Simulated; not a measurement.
# Fe4O8YBa, PBEsol: a self-consistent calculation at fixed positions

Program: an electronic-structure code (development build), plane waves with its own PAW datasets. The cell is a known structure type with other elements put in, at an estimated volume. It was generated, and needn't be a real material.

## Input

Lengths are in Å, energies in eV and positions fractional. Keys for the starting density, mixing and convergence are left out.

```yaml
crystal:
  lattice:
    - [2.67577074, 4.63456641, 0.0]
    - [-2.67577074, 4.63456641, 0.0]
    - [0.0, 0.0, 7.94182192]
  atoms:
    - { symbol: Fe, position: [0.3333, 0.3334, 0.2293] }
    - { symbol: Fe, position: [0.3333, 0.3334, 0.7707] }
    - { symbol: Fe, position: [0.6667, 0.6666, 0.7707] }
    - { symbol: Fe, position: [0.6667, 0.6666, 0.2293] }
    - { symbol: O, position: [0.347, 0.653, 0.296] }
    - { symbol: O, position: [0.0, 0.347, 0.296] }
    - { symbol: O, position: [0.653, 0.0, 0.296] }
    - { symbol: O, position: [0.0, 0.653, 0.704] }
    - { symbol: O, position: [0.653, 0.347, 0.704] }
    - { symbol: O, position: [0.347, 0.0, 0.704] }
    - { symbol: O, position: [0.3333, 0.3334, 0.0] }
    - { symbol: O, position: [0.6667, 0.6666, 0.0] }
    - { symbol: "Y", position: [0.0, 0.0, 0.5] }
    - { symbol: Ba, position: [0.0, 0.0, 0.0] }
kpoints:
  mp_grid: { grid: [4, 4, 3], shift: [0.0, 0.0, 0.5] }
magnetization:
  spin_polarized: false
scf:
  occupations: { method: fermi_dirac }
  lower_state_search: "off"
hamiltonian:
  pseudopotentials: { kind: paw }
  xc: pbesol
basis:
  ecutwfc: 420
```

## Result

- Free energy: -31942.0027 eV per cell, -2281.5716 eV per atom (its zero depends on the PAW datasets)
- Energy extrapolated to zero smearing: -31941.7677 eV per cell
- Valence electrons: 133
- k-points at the start of the run: 17
- Spin: not polarised

Electrons near each atom are the smooth valence density's integral over a sphere (radii in Å: Fe 1.40, O 0.95, Y 1.40, Ba 1.40). The spheres may overlap, only waves up to 11 Å⁻¹ are summed, and the values aren't ionic charges.

| Atom | Electrons |
|---|---|
| Fe 1 | 16.96 |
| Fe 2 | 16.96 |
| Fe 3 | 16.96 |
| Fe 4 | 16.96 |
| O 5 | 5.68 |
| O 6 | 5.68 |
| O 7 | 5.68 |
| O 8 | 5.68 |
| O 9 | 5.68 |
| O 10 | 5.68 |
| O 11 | 5.63 |
| O 12 | 5.63 |
| Y 13 | 8.67 |
| Ba 14 | 7.31 |

Long-wave Fourier components of the smooth valence density, as its integral over the cell times exp(-iG·r), in electrons:

| h k l | d, Å | Re | Im |
|---|---|---|---|
| 0 0 1 | 7.942 | 8.33 | 0.00 |
| 0 1 0 | 4.635 | -20.5 | 0.00 |
| 1 0 0 | 4.635 | -20.5 | 0.00 |
| 1 1 0 | 4.635 | -20.5 | 0.00 |
| 0 1 1 | 4.003 | -9.64 | 0.00 |
| 0 1 -1 | 4.003 | -9.64 | 0.00 |
| 1 1 1 | 4.003 | -9.63 | 0.00 |
| 1 1 -1 | 4.003 | -9.63 | 0.00 |
| 1 0 1 | 4.003 | -9.63 | 0.00 |
| 1 0 -1 | 4.003 | -9.63 | 0.00 |
| 0 0 2 | 3.971 | -53.4 | 0.00 |
| 0 1 2 | 3.015 | 27.2 | 0.00 |
| 0 1 -2 | 3.015 | 27.2 | 0.00 |
| 1 1 2 | 3.015 | 27.2 | 0.00 |

This state isn't known to be the ground state.
